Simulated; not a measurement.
# C10Cl4Cu2, r2SCAN: a self-consistent calculation at fixed positions

Program: an electronic-structure code (development build), plane waves with its own PAW datasets. The cell is a known structure type with other elements put in, then strained and with its atoms displaced. It was generated, and needn't be a real material.

## Input

Lengths are in Å, energies in eV and positions fractional. Keys for the starting density, mixing and convergence are left out.

```yaml
crystal:
  lattice:
    - [-1.5e-05, 6.546085, 0.031102]
    - [6.714982, -3.273058, -0.017361]
    - [-1.985771, 3.236029, -7.745228]
  atoms:
    - { symbol: C, position: [0.881805, 0.873777, 0.118482] }
    - { symbol: C, position: [0.124167, 0.134325, 0.883011] }
    - { symbol: C, position: [0.853328, 0.001813, 0.292797] }
    - { symbol: C, position: [0.145916, 0.996135, 0.704051] }
    - { symbol: C, position: [0.759616, 0.650982, 0.13154] }
    - { symbol: C, position: [0.245039, 0.345393, 0.86588] }
    - { symbol: C, position: [0.760068, 0.897595, 0.01811] }
    - { symbol: C, position: [0.87711, 0.096079, 0.979179] }
    - { symbol: C, position: [0.240968, 0.10273, 0.97979] }
    - { symbol: C, position: [0.121509, 0.899246, 0.019837] }
    - { symbol: Cl, position: [0.151901, 0.628657, 0.326649] }
    - { symbol: Cl, position: [0.848283, 0.377315, 0.677873] }
    - { symbol: Cu, position: [0.247046, 0.495762, 0.502271] }
    - { symbol: Cu, position: [0.739753, 0.497015, 0.500153] }
    - { symbol: Cl, position: [0.454605, 0.252185, 0.342895] }
    - { symbol: Cl, position: [0.545281, 0.748395, 0.655986] }
kpoints:
  mp_grid: { grid: [3, 3, 3], shift: [0.5, 0.5, 0.0] }
magnetization:
  spin_polarized: false
scf:
  occupations: { method: fermi_dirac }
  lower_state_search: "off"
hamiltonian:
  pseudopotentials: { kind: paw }
  xc: r2scan
basis:
  ecutwfc: 500
```

## Result

- Free energy: -20080.5859 eV per cell, -1255.0366 eV per atom (its zero depends on the PAW datasets)
- Energy extrapolated to zero smearing: -20080.2876 eV per cell
- Valence electrons: 106
- k-points at the start of the run: 14
- Spin: not polarised

Electrons near each atom are the smooth valence density's integral over a sphere (radii in Å: C 1.06, Cl 1.28, Cu 1.40). The spheres may overlap, only waves up to 11 Å⁻¹ are summed, and the values aren't ionic charges.

| Atom | Electrons |
|---|---|
| C 1 | 5.00 |
| C 2 | 5.01 |
| C 3 | 3.41 |
| C 4 | 3.31 |
| C 5 | 3.25 |
| C 6 | 3.37 |
| C 7 | 4.03 |
| C 8 | 4.03 |
| C 9 | 4.00 |
| C 10 | 4.01 |
| Cl 11 | 6.14 |
| Cl 12 | 6.15 |
| Cu 13 | 18.11 |
| Cu 14 | 18.11 |
| Cl 15 | 6.15 |
| Cl 16 | 6.14 |

Long-wave Fourier components of the smooth valence density, as its integral over the cell times exp(-iG·r), in electrons:

| h k l | d, Å | Re | Im |
|---|---|---|---|
| 0 0 1 | 7.761 | -26.2 | 0.40 |
| 0 1 0 | 6.506 | -25.1 | -0.66 |
| 0 1 -1 | 5.734 | 42.4 | 1.04 |
| 1 0 0 | 5.697 | 8.90 | -0.11 |
| 1 -1 1 | 5.673 | 8.93 | 0.01 |
| 1 -1 0 | 5.300 | 13.6 | -0.27 |
| 1 0 1 | 5.264 | 13.4 | 0.09 |
| 0 1 1 | 4.471 | 50.1 | 0.08 |
| 1 0 -1 | 4.126 | 7.93 | 0.19 |
| 1 -1 2 | 4.091 | 8.46 | 0.06 |
| 0 0 2 | 3.881 | 29.4 | -0.33 |
| 0 1 -2 | 3.768 | -35.5 | -0.90 |
| 1 1 0 | 3.694 | 1.25 | 0.22 |
| 1 -2 1 | 3.693 | 1.52 | 0.18 |

This state isn't known to be the ground state.
